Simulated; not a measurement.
# Ta2S4Sn2, r2SCAN: a self-consistent calculation at fixed positions

Program: an electronic-structure code (development build), plane waves with its own PAW datasets. The cell matches entry 1537225 of the Crystallography Open Database, at 1.003 times its volume per atom.

## Input

Lengths are in Å, energies in eV and positions fractional. Keys for the starting density, mixing and convergence are left out.

```yaml
crystal:
  lattice:
    - [1.654454, 2.865595, 0.0]
    - [-1.654454, 2.865595, 0.0]
    - [0.0, 0.0, 17.45142]
  atoms:
    - { symbol: Ta, position: [0.3333, 0.3334, 0.25] }
    - { symbol: Ta, position: [0.6666, 0.6667, 0.75] }
    - { symbol: S, position: [0.0, 0.0, 0.1606] }
    - { symbol: S, position: [0.0, 0.0, 0.6606] }
    - { symbol: S, position: [0.0, 0.0, 0.3394] }
    - { symbol: S, position: [0.0, 0.0, 0.8394] }
    - { symbol: Sn, position: [0.0, 0.0, 0.0] }
    - { symbol: Sn, position: [0.0, 0.0, 0.5] }
kpoints:
  mp_grid: { grid: [6, 6, 1], shift: [0.0, 0.0, 0.0] }
magnetization:
  spin_polarized: false
scf:
  occupations: { method: fermi_dirac }
  lower_state_search: "off"
hamiltonian:
  pseudopotentials: { kind: paw }
  xc: r2scan
basis:
  ecutwfc: 500
```

## Result

- Free energy: -35596.8758 eV per cell, -4449.6095 eV per atom (its zero depends on the PAW datasets)
- Energy extrapolated to zero smearing: -35596.8342 eV per cell
- Valence electrons: 78
- k-points at the start of the run: 13
- Spin: not polarised

Electrons near each atom are the smooth valence density's integral over a sphere (radii in Å: Ta 1.40, S 1.32, Sn 1.40). The spheres may overlap, only waves up to 11 Å⁻¹ are summed, and the values aren't ionic charges.

| Atom | Electrons |
|---|---|
| Ta 1 | 11.37 |
| Ta 2 | 11.37 |
| S 3 | 5.57 |
| S 4 | 5.57 |
| S 5 | 5.57 |
| S 6 | 5.57 |
| Sn 7 | 12.08 |
| Sn 8 | 12.08 |

Long-wave Fourier components of the smooth valence density, as its integral over the cell times exp(-iG·r), in electrons:

| h k l | d, Å | Re | Im |
|---|---|---|---|
| 0 0 2 | 8.726 | -7.30 | 0.00 |
| 0 0 4 | 4.363 | 29.0 | 0.00 |
| 0 0 6 | 2.909 | 13.2 | 0.00 |
| 0 1 0 | 2.866 | 19.0 | 0.00 |
| 1 0 0 | 2.866 | 19.0 | 0.00 |
| 1 1 0 | 2.866 | 19.0 | 0.00 |
| 0 1 1 | 2.828 | -10.5 | 0.00 |
| 0 1 -1 | 2.828 | 10.5 | 0.00 |
| 1 0 1 | 2.828 | -10.5 | 0.00 |
| 1 0 -1 | 2.828 | 10.5 | 0.00 |
| 1 1 1 | 2.828 | 10.5 | 0.00 |
| 1 1 -1 | 2.828 | -10.5 | 0.00 |
| 0 1 2 | 2.723 | 16.8 | 0.00 |
| 0 1 -2 | 2.723 | 16.8 | 0.00 |

This state isn't known to be the ground state.
